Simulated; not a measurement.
# I6Na2V, PBE: a self-consistent calculation at fixed positions

Program: an electronic-structure code (development build), plane waves with its own PAW datasets. The cell is a known structure type with other elements put in, at an estimated volume. It was generated, and needn't be a real material.

## Input

Lengths are in Å, energies in eV and positions fractional. Keys for the starting density, mixing and convergence are left out.

```yaml
crystal:
  lattice:
    - [0.0, 5.433978, 5.433978]
    - [5.433978, 0.0, 5.433978]
    - [5.433978, 5.433978, 0.0]
  atoms:
    - { symbol: I, position: [0.75, 0.25, 0.25] }
    - { symbol: I, position: [0.25, 0.75, 0.25] }
    - { symbol: I, position: [0.25, 0.75, 0.75] }
    - { symbol: I, position: [0.75, 0.25, 0.75] }
    - { symbol: I, position: [0.25, 0.25, 0.75] }
    - { symbol: I, position: [0.75, 0.75, 0.25] }
    - { symbol: Na, position: [0.25, 0.25, 0.25] }
    - { symbol: Na, position: [0.75, 0.75, 0.75] }
    - { symbol: V, position: [0.0, 0.0, 0.0] }
kpoints:
  mp_grid: { grid: [3, 3, 3], shift: [0.0, 0.0, 0.0] }
magnetization:
  spin_polarized: false
scf:
  occupations: { method: gaussian, width: 0.0125 }
  lower_state_search: "off"
hamiltonian:
  pseudopotentials: { kind: paw }
  xc: pbe
basis:
  ecutwfc: 420
```

## Result

- Free energy: -50968.0060 eV per cell, -5663.1118 eV per atom (its zero depends on the PAW datasets)
- Energy extrapolated to zero smearing: -50968.0049 eV per cell
- Valence electrons: 133
- k-points at the start of the run: 4
- Spin: not polarised

Electrons near each atom are the smooth valence density's integral over a sphere (radii in Å: I 1.40, Na 1.40, V 1.40). The spheres may overlap, only waves up to 11 Å⁻¹ are summed, and the values aren't ionic charges.

| Atom | Electrons |
|---|---|
| I 1 | 15.10 |
| I 2 | 15.10 |
| I 3 | 15.10 |
| I 4 | 15.10 |
| I 5 | 15.10 |
| I 6 | 15.10 |
| Na 7 | 8.06 |
| Na 8 | 8.06 |
| V 9 | 11.93 |

Long-wave Fourier components of the smooth valence density, as its integral over the cell times exp(-iG·r), in electrons:

| h k l | d, Å | Re | Im |
|---|---|---|---|
| 0 0 1 | 6.275 | 11.5 | 0.00 |
| 0 1 0 | 6.275 | 11.5 | 0.00 |
| 1 0 0 | 6.275 | 11.5 | 0.00 |
| 1 1 1 | 6.275 | 11.5 | 0.00 |
| 0 1 1 | 5.434 | 23.9 | 0.00 |
| 1 0 1 | 5.434 | 23.9 | 0.00 |
| 1 1 0 | 5.434 | 23.9 | 0.00 |
| 0 1 -1 | 3.842 | -0.57 | 0.00 |
| 1 0 -1 | 3.842 | -0.57 | 0.00 |
| 1 1 2 | 3.842 | -0.57 | 0.00 |
| 1 2 1 | 3.842 | -0.57 | 0.00 |
| 1 -1 0 | 3.842 | -0.57 | 0.00 |
| 2 1 1 | 3.842 | -0.57 | 0.00 |
| 0 1 2 | 3.277 | 8.76 | 0.00 |

This state isn't known to be the ground state.
